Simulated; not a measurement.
# Pb2Sr2Ga2B2O6, PBE: a self-consistent calculation at fixed positions

Program: an electronic-structure code (development build), plane waves with its own PAW datasets. The cell is a stack of two films. It was generated, and needn't be a real material.

## Input

Lengths are in Å, energies in eV and positions fractional. Keys for the starting density, mixing and convergence are left out.

```yaml
crystal:
  lattice:
    - [4.85611, -0.07626, -0.069157]
    - [-2.515749, 5.425044, -0.005831]
    - [-0.130499, -0.06631, 9.213166]
  atoms:
    - { symbol: Pb, position: [0.162113, 0.68078, 0.439878] }
    - { symbol: Pb, position: [0.00594, 0.381507, 0.14922] }
    - { symbol: Sr, position: [0.444916, 0.258422, 0.446591] }
    - { symbol: Sr, position: [0.715287, 0.789696, 0.14998] }
    - { symbol: Ga, position: [0.66634, 0.426635, 0.75919] }
    - { symbol: Ga, position: [0.385077, 0.815079, 0.942824] }
    - { symbol: B, position: [0.039214, 0.126351, 0.864781] }
    - { symbol: B, position: [0.328282, 0.746809, 0.678889] }
    - { symbol: O, position: [0.143805, 0.06904, 0.969798] }
    - { symbol: O, position: [0.199511, 0.184158, 0.742558] }
    - { symbol: O, position: [0.733506, 0.131836, 0.855265] }
    - { symbol: O, position: [0.592578, 0.580333, 0.908686] }
    - { symbol: O, position: [0.138898, 0.67752, 0.78507] }
    - { symbol: O, position: [0.624638, 0.728875, 0.673216] }
kpoints:
  mp_grid: { grid: [4, 4, 2], shift: [0.5, 0.0, 0.0] }
magnetization:
  spin_polarized: false
scf:
  occupations: { method: gaussian, width: 0.0102 }
  lower_state_search: "off"
hamiltonian:
  pseudopotentials: { kind: paw }
  xc: pbe
basis:
  ecutwfc: 420
```

## Result

- Free energy: -42182.5470 eV per cell, -3013.0391 eV per atom (its zero depends on the PAW datasets)
- Energy extrapolated to zero smearing: -42182.5470 eV per cell
- Valence electrons: 116
- k-points at the start of the run: 16
- Spin: not polarised

Electrons near each atom are the smooth valence density's integral over a sphere (radii in Å: Pb 1.40, Sr 1.40, Ga 1.40, B 1.15, O 0.95). The spheres may overlap, only waves up to 11 Å⁻¹ are summed, and the values aren't ionic charges.

| Atom | Electrons |
|---|---|
| Pb 1 | 12.23 |
| Pb 2 | 12.02 |
| Sr 3 | 8.03 |
| Sr 4 | 8.21 |
| Ga 5 | 12.56 |
| Ga 6 | 12.58 |
| B 7 | 5.94 |
| B 8 | 4.30 |
| O 9 | 6.00 |
| O 10 | 5.84 |
| O 11 | 5.73 |
| O 12 | 5.70 |
| O 13 | 5.99 |
| O 14 | 5.67 |

Long-wave Fourier components of the smooth valence density, as its integral over the cell times exp(-iG·r), in electrons:

| h k l | d, Å | Re | Im |
|---|---|---|---|
| 0 0 1 | 9.210 | 17.9 | 21.4 |
| 0 1 0 | 5.384 | -12.7 | 10.2 |
| 0 1 -1 | 4.680 | 8.84 | 0.76 |
| 0 1 1 | 4.617 | 7.28 | 0.85 |
| 0 0 2 | 4.605 | -3.57 | 13.0 |
| 1 -1 0 | 4.479 | -7.63 | 0.58 |
| 1 0 0 | 4.372 | -4.80 | -6.32 |
| 1 -1 -1 | 4.060 | -7.68 | 7.78 |
| 1 0 -1 | 3.999 | 4.07 | 21.0 |
| 1 -1 1 | 3.996 | 11.8 | 18.6 |
| 1 0 1 | 3.901 | -2.42 | -7.74 |
| 0 1 -2 | 3.526 | 13.8 | 4.75 |
| 0 1 2 | 3.473 | 10.0 | 14.4 |
| 1 -1 -2 | 3.243 | -17.1 | 11.7 |

This state isn't known to be the ground state.
